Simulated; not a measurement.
# Ga9N8, r2SCAN: a self-consistent calculation at fixed positions

Program: an electronic-structure code (development build), plane waves with its own PAW datasets. The cell is a slab in vacuum. It was generated, and needn't be a real material.

## Input

Lengths are in Å, energies in eV and positions fractional. Keys for the starting density, mixing and convergence are left out.

```yaml
crystal:
  lattice:
    - [9.86314924, 0.0, 0.0]
    - [-4.93157462, 8.5417378, 0.0]
    - [0.0, 0.0, 12.0]
  atoms:
    - { symbol: Ga, position: [0.011900057, 0.005950029, 0.5], spin: 0.3333 }
    - { symbol: Ga, position: [0.0, 0.333333333, 0.5] }
    - { symbol: Ga, position: [0.0, 0.666666667, 0.5] }
    - { symbol: Ga, position: [0.333333333, 0.0, 0.5] }
    - { symbol: Ga, position: [0.333333333, 0.333333333, 0.5] }
    - { symbol: Ga, position: [0.333333333, 0.666666667, 0.5] }
    - { symbol: Ga, position: [0.660716638, 0.005950029, 0.5], spin: 0.3333 }
    - { symbol: Ga, position: [0.666666667, 0.333333333, 0.5] }
    - { symbol: Ga, position: [0.660716638, 0.654766609, 0.5], spin: 0.3333 }
    - { symbol: "N", position: [0.111111111, 0.222222222, 0.5] }
    - { symbol: "N", position: [0.111111111, 0.555555556, 0.5] }
    - { symbol: "N", position: [0.111111111, 0.888888889, 0.5] }
    - { symbol: "N", position: [0.444444444, 0.222222222, 0.5] }
    - { symbol: "N", position: [0.444444444, 0.555555556, 0.5] }
    - { symbol: "N", position: [0.444444444, 0.888888889, 0.5] }
    - { symbol: "N", position: [0.777777778, 0.222222222, 0.5] }
    - { symbol: "N", position: [0.777777778, 0.555555556, 0.5] }
kpoints:
  mp_grid: { grid: [2, 2, 1], shift: [0.0, 0.0, 0.0] }
magnetization:
  spin_polarized: true
scf:
  occupations: { method: fermi_dirac, width: 0.0324 }
hamiltonian:
  pseudopotentials: { kind: paw }
  xc: r2scan
basis:
  ecutwfc: 500
total_charge: 2
```

## Result

- Free energy: -37184.9849 eV per cell, -2187.3521 eV per atom (its zero depends on the PAW datasets)
- Energy extrapolated to zero smearing: -37184.9740 eV per cell
- Valence electrons: 155
- k-points at the start of the run: 2
- Spin: collinear
- Total spin moment of the cell: about 1.0 μB

Electrons near each atom are the smooth valence density's integral over a sphere (radii in Å: Ga 1.40, N 1.02). The spheres may overlap, only waves up to 11 Å⁻¹ are summed, and the values aren't ionic charges. The spin moments are the program's own, from other spheres that don't overlap.

| Atom | Electrons | Spin moment, μB |
|---|---|---|
| Ga 1 | 12.32 | 0.01 |
| Ga 2 | 12.58 | 0.00 |
| Ga 3 | 12.58 | 0.00 |
| Ga 4 | 12.57 | 0.00 |
| Ga 5 | 12.57 | 0.00 |
| Ga 6 | 12.58 | 0.00 |
| Ga 7 | 12.32 | 0.01 |
| Ga 8 | 12.57 | 0.00 |
| Ga 9 | 12.32 | 0.01 |
| N 10 | 4.94 | 0.06 |
| N 11 | 4.91 | 0.07 |
| N 12 | 4.94 | 0.06 |
| N 13 | 4.91 | 0.04 |
| N 14 | 4.94 | 0.06 |
| N 15 | 4.94 | 0.06 |
| N 16 | 4.94 | 0.06 |
| N 17 | 4.94 | 0.06 |

Long-wave Fourier components of the smooth valence density, as its integral over the cell times exp(-iG·r), in electrons:

| h k l | d, Å | Re | Im |
|---|---|---|---|
| 0 0 1 | 12.000 | -151 | 0.00 |
| 1 0 0 | 8.542 | -1.68 | -6.31 |
| 1 -1 0 | 8.542 | -4.62 | -4.61 |
| 0 1 0 | 8.542 | -4.62 | -4.61 |
| 1 0 1 | 6.959 | 1.63 | 6.13 |
| 1 0 -1 | 6.959 | 1.63 | 6.13 |
| 1 -1 1 | 6.959 | 4.49 | 4.48 |
| 1 -1 -1 | 6.959 | 4.49 | 4.48 |
| 0 1 1 | 6.959 | 4.49 | 4.48 |
| 0 1 -1 | 6.959 | 4.49 | 4.48 |
| 0 0 2 | 6.000 | 140 | 0.00 |
| 2 -1 0 | 4.932 | 3.30 | -5.71 |
| 1 1 0 | 4.932 | 3.30 | -5.71 |
| 1 -2 0 | 4.932 | -6.60 | 0.00 |

This state isn't known to be the ground state.
